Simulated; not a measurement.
# NiFe, PBE: a self-consistent calculation at fixed positions

Program: an electronic-structure code (development build), plane waves with its own PAW datasets. The cell is a known structure type with other elements put in, at an estimated volume, with no exact symmetry. It was generated, and needn't be a real material.

## Input

Lengths are in Å, energies in eV and positions fractional. Keys for the starting density, mixing and convergence are left out.

```yaml
crystal:
  lattice:
    - [2.43976792, 0.0208963, -0.04374542]
    - [-1.14907512, 2.19113781, 0.09785206]
    - [0.07416004, 0.01335041, 4.04412926]
  atoms:
    - { symbol: Ni, position: [0.330348246, 0.652220885, 0.220666123], spin: 1.84, spin_axis: [-0.75684, -0.53227, -0.37931] }
    - { symbol: Fe, position: [0.703395859, 0.36609894, 0.735790094], spin: 3.68, spin_axis: [0.39476, 0.75312, -0.52629] }
kpoints:
  mp_grid: { grid: [8, 8, 5], shift: [0.5, 0.5, 0.5] }
magnetization:
  noncollinear: true
  spin_orbit: false
scf:
  occupations: { method: fermi_dirac, width: 0.0392 }
hamiltonian:
  pseudopotentials: { kind: paw }
  xc: pbe
basis:
  ecutwfc: 420
```

## Result

The moments were held by a constraint that the input above leaves out: spin_locking {"lock_directions": true}.

- Free energy: -10319.9699 eV per cell, -5159.9850 eV per atom (its zero depends on the PAW datasets)
- Energy extrapolated to zero smearing: -10319.9604 eV per cell
- Valence electrons: 34
- k-points at the start of the run: 160
- Spin: spinor wavefunctions
- Total spin moment of the cell: about (0.9, 1.7, -1.2) μB

Electrons near each atom are the smooth valence density's integral over a sphere (radii in Å: Ni 1.38, Fe 1.40). The spheres may overlap, only waves up to 11 Å⁻¹ are summed, and the values aren't ionic charges. The spin moments are the program's own, under a smooth weight round each atom that overlaps its neighbours', so an atom can show some of a neighbour's spin and they needn't add up to the total.

| Atom | Electrons | Spin moment (x, y, z), μB |
|---|---|---|
| Ni 1 | 18.08 | 0.02, 0.03, -0.02 |
| Fe 2 | 16.10 | 0.87, 1.66, -1.16 |

Long-wave Fourier components of the smooth valence density, as its integral over the cell times exp(-iG·r), in electrons:

| h k l | d, Å | Re | Im |
|---|---|---|---|
| 0 0 1 | 4.042 | 1.63 | -1.94 |
| 0 1 0 | 2.201 | -12.6 | 2.40 |
| 1 0 0 | 2.170 | -7.98 | -1.13 |
| 1 -1 0 | 2.098 | -9.27 | 2.32 |
| 0 0 2 | 2.021 | -18.1 | -5.29 |
| 0 1 1 | 1.965 | 13.7 | 2.46 |
| 1 0 1 | 1.926 | -17.1 | 0.19 |
| 0 1 -1 | 1.902 | -14.5 | 1.63 |
| 1 0 -1 | 1.898 | 15.4 | -4.74 |
| 1 -1 -1 | 1.877 | -15.8 | 2.04 |
| 1 -1 1 | 1.847 | 14.7 | 2.37 |
| 0 1 2 | 1.518 | 9.75 | 0.77 |
| 1 0 2 | 1.492 | 3.74 | 2.42 |
| 1 -1 -2 | 1.470 | 4.47 | -3.28 |
